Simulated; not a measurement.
# Re2Se4Sn, r2SCAN: a self-consistent calculation at fixed positions

Program: an electronic-structure code (development build), plane waves with its own PAW datasets. The cell is a known structure type with other elements put in, at an estimated volume. It was generated, and needn't be a real material.

## Input

Lengths are in Å, energies in eV and positions fractional. Keys for the starting density, mixing and convergence are left out.

```yaml
crystal:
  lattice:
    - [0.0, 5.52331, 0.0]
    - [5.52331, 0.0, 0.0]
    - [2.761655, 2.761655, -5.524744]
  atoms:
    - { symbol: Re, position: [0.5, 0.5, 0.0] }
    - { symbol: Re, position: [0.25, 0.75, 0.5] }
    - { symbol: Se, position: [0.876, 0.3123, 0.7792] }
    - { symbol: Se, position: [0.6877, 0.6552, 0.2208] }
    - { symbol: Se, position: [0.3448, 0.9085, 0.7792] }
    - { symbol: Se, position: [0.0915, 0.124, 0.2208] }
    - { symbol: Sn, position: [0.75, 0.25, 0.5] }
kpoints:
  mp_grid: { grid: [4, 4, 3], shift: [0.0, 0.0, 0.5] }
magnetization:
  spin_polarized: false
scf:
  occupations: { method: fermi_dirac }
  lower_state_search: "off"
hamiltonian:
  pseudopotentials: { kind: paw }
  xc: r2scan
basis:
  ecutwfc: 500
```

## Result

- Free energy: -49708.0652 eV per cell, -7101.1522 eV per atom (its zero depends on the PAW datasets)
- Energy extrapolated to zero smearing: -49707.9682 eV per cell
- Valence electrons: 108
- k-points at the start of the run: 26
- Spin: not polarised

Electrons near each atom are the smooth valence density's integral over a sphere (radii in Å: Re 1.40, Se 1.40, Sn 1.40). The spheres may overlap, only waves up to 11 Å⁻¹ are summed, and the values aren't ionic charges.

| Atom | Electrons |
|---|---|
| Re 1 | 13.47 |
| Re 2 | 13.38 |
| Se 3 | 15.20 |
| Se 4 | 15.20 |
| Se 5 | 15.20 |
| Se 6 | 15.20 |
| Sn 7 | 12.63 |

Long-wave Fourier components of the smooth valence density, as its integral over the cell times exp(-iG·r), in electrons:

| h k l | d, Å | Re | Im |
|---|---|---|---|
| 0 0 1 | 5.525 | -1.23 | 0.00 |
| 0 1 0 | 4.941 | -3.49 | -2.69 |
| 0 1 1 | 4.941 | -3.49 | 2.69 |
| 1 0 0 | 4.941 | -3.49 | 2.69 |
| 1 0 1 | 4.941 | -3.49 | -2.69 |
| 1 1 1 | 3.906 | -8.26 | 0.00 |
| 1 -1 0 | 3.906 | -8.26 | 0.00 |
| 1 1 0 | 3.189 | 26.2 | -42.2 |
| 1 1 2 | 3.189 | 26.2 | 42.2 |
| 1 -1 1 | 3.189 | 26.2 | -42.2 |
| 1 -1 -1 | 3.189 | 26.2 | 42.2 |
| 0 1 2 | 3.064 | -12.6 | 3.99 |
| 0 1 -1 | 3.064 | -12.6 | -3.99 |
| 1 0 2 | 3.064 | -12.6 | -3.99 |

This state isn't known to be the ground state.
